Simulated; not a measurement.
# Ca2H2I2Re, PBE: a self-consistent calculation at fixed positions

Program: an electronic-structure code (development build), plane waves with its own PAW datasets. The cell is a crystal's, with a point defect. It was generated, and needn't be a real material.

## Input

Lengths are in Å, energies in eV and positions fractional. Keys for the starting density, mixing and convergence are left out.

```yaml
crystal:
  lattice:
    - [4.082124, -0.011591, 0.011797]
    - [-0.011591, 4.101933, -0.00106]
    - [0.025908, -0.002329, 8.924317]
  atoms:
    - { symbol: Ca, position: [0.985815, 0.482403, 0.157749] }
    - { symbol: Ca, position: [0.506407, 0.029502, 0.829006] }
    - { symbol: H, position: [0.979965, 0.015498, 0.012086] }
    - { symbol: H, position: [0.54198, 0.468027, 0.004194] }
    - { symbol: I, position: [0.997971, 0.529215, 0.68935] }
    - { symbol: I, position: [0.562395, 0.027172, 0.319191] }
    - { symbol: Re, position: [0.447295, 0.489641, 0.473372] }
kpoints:
  mp_grid: { grid: [5, 5, 2], shift: [0.0, 0.0, 0.0] }
magnetization:
  spin_polarized: false
scf:
  occupations: { method: gaussian, width: 0.0828 }
  lower_state_search: "off"
hamiltonian:
  pseudopotentials: { kind: paw }
  xc: pbe
basis:
  ecutwfc: 420
```

## Result

- Free energy: -29558.6620 eV per cell, -4222.6660 eV per atom (its zero depends on the PAW datasets)
- Energy extrapolated to zero smearing: -29558.6549 eV per cell
- Valence electrons: 71
- k-points at the start of the run: 26
- Spin: not polarised

Electrons near each atom are the smooth valence density's integral over a sphere (radii in Å: Ca 1.40, H 0.66, I 1.40, Re 1.40). The spheres may overlap, only waves up to 11 Å⁻¹ are summed, and the values aren't ionic charges.

| Atom | Electrons |
|---|---|
| Ca 1 | 8.46 |
| Ca 2 | 8.39 |
| H 3 | 0.62 |
| H 4 | 0.63 |
| I 5 | 15.20 |
| I 6 | 15.38 |
| Re 7 | 13.74 |

Long-wave Fourier components of the smooth valence density, as its integral over the cell times exp(-iG·r), in electrons:

| h k l | d, Å | Re | Im |
|---|---|---|---|
| 0 0 1 | 8.924 | -15.0 | -1.75 |
| 0 0 2 | 4.462 | -12.2 | 3.98 |
| 0 1 0 | 4.102 | -10.8 | -2.92 |
| 1 0 0 | 4.082 | -9.10 | 2.71 |
| 0 1 -1 | 3.728 | 12.3 | 8.04 |
| 0 1 1 | 3.726 | 5.33 | -9.14 |
| 1 0 1 | 3.720 | 13.7 | 13.3 |
| 1 0 -1 | 3.704 | 6.37 | -9.13 |
| 1 0 2 | 3.021 | -9.55 | -31.7 |
| 0 1 -2 | 3.021 | -10.8 | -21.5 |
| 0 1 2 | 3.019 | -4.75 | 21.1 |
| 1 0 -2 | 3.003 | -6.23 | 21.4 |
| 0 0 3 | 2.975 | 2.14 | -7.19 |
| 1 -1 0 | 2.902 | -20.9 | 1.46 |

This state isn't known to be the ground state.
